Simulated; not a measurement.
# F6TiAg, r2SCAN: a self-consistent calculation at fixed positions

Program: an electronic-structure code (development build), plane waves with its own PAW datasets. The cell is strained, with displaced atoms. It was generated, and needn't be a real material.

## Input

Lengths are in Å, energies in eV and positions fractional. Keys for the starting density, mixing and convergence are left out.

```yaml
crystal:
  lattice:
    - [5.332177, -0.025961, -0.0967]
    - [-2.565158, 4.522114, 0.035721]
    - [-0.205179, -2.989507, 4.594915]
  atoms:
    - { symbol: F, position: [0.553781, 0.423867, 0.716054] }
    - { symbol: F, position: [0.417179, 0.546359, 0.249268] }
    - { symbol: Ti, position: [0.474749, 0.977093, 0.49077] }
    - { symbol: F, position: [0.254247, 0.884194, 0.75492] }
    - { symbol: F, position: [0.708701, 0.129252, 0.26003] }
    - { symbol: F, position: [0.854965, 0.135637, 0.736301] }
    - { symbol: F, position: [0.164812, 0.873023, 0.22195] }
    - { symbol: Ag, position: [0.016913, 0.006526, 0.048541] }
kpoints:
  mp_grid: { grid: [4, 5, 4], shift: [0.0, 0.0, 0.5] }
magnetization:
  spin_polarized: false
scf:
  occupations: { method: fermi_dirac }
  lower_state_search: "off"
hamiltonian:
  pseudopotentials: { kind: paw }
  xc: r2scan
basis:
  ecutwfc: 500
```

## Result

- Free energy: -14969.6187 eV per cell, -1871.2023 eV per atom (its zero depends on the PAW datasets)
- Energy extrapolated to zero smearing: -14969.5518 eV per cell
- Valence electrons: 73
- k-points at the start of the run: 40
- Spin: not polarised

Electrons near each atom are the smooth valence density's integral over a sphere (radii in Å: F 0.96, Ti 1.40, Ag 1.40). The spheres may overlap, only waves up to 11 Å⁻¹ are summed, and the values aren't ionic charges.

| Atom | Electrons |
|---|---|
| F 1 | 6.73 |
| F 2 | 6.75 |
| Ti 3 | 12.03 |
| F 4 | 6.71 |
| F 5 | 6.71 |
| F 6 | 6.70 |
| F 7 | 6.91 |
| Ag 8 | 18.34 |

Long-wave Fourier components of the smooth valence density, as the integral over the cell of the density times exp(-iG·r), in electrons:

| h k l | d, Å | Re | Im |
|---|---|---|---|
| 0 0 1 | 4.583 | 4.79 | -5.11 |
| 1 -1 0 | 4.375 | 2.33 | -2.57 |
| 1 0 0 | 4.327 | 0.21 | -4.59 |
| 0 1 -1 | 4.284 | 2.32 | 4.68 |
| 1 0 -1 | 3.911 | 26.8 | -0.43 |
| 0 1 0 | 3.772 | 27.9 | -1.12 |
| 1 -1 1 | 3.724 | 24.8 | -4.00 |
| 1 -1 -1 | 2.800 | 13.6 | 0.54 |
| 0 1 -2 | 2.732 | 11.5 | 7.06 |
| 1 0 1 | 2.705 | 15.7 | -3.76 |
| 2 -1 0 | 2.663 | 0.07 | -1.60 |
| 1 1 -1 | 2.638 | 9.55 | 1.78 |
| 1 -2 1 | 2.599 | 1.73 | -4.99 |
| 1 0 -2 | 2.407 | 8.13 | 5.74 |

This state isn't known to be the ground state.
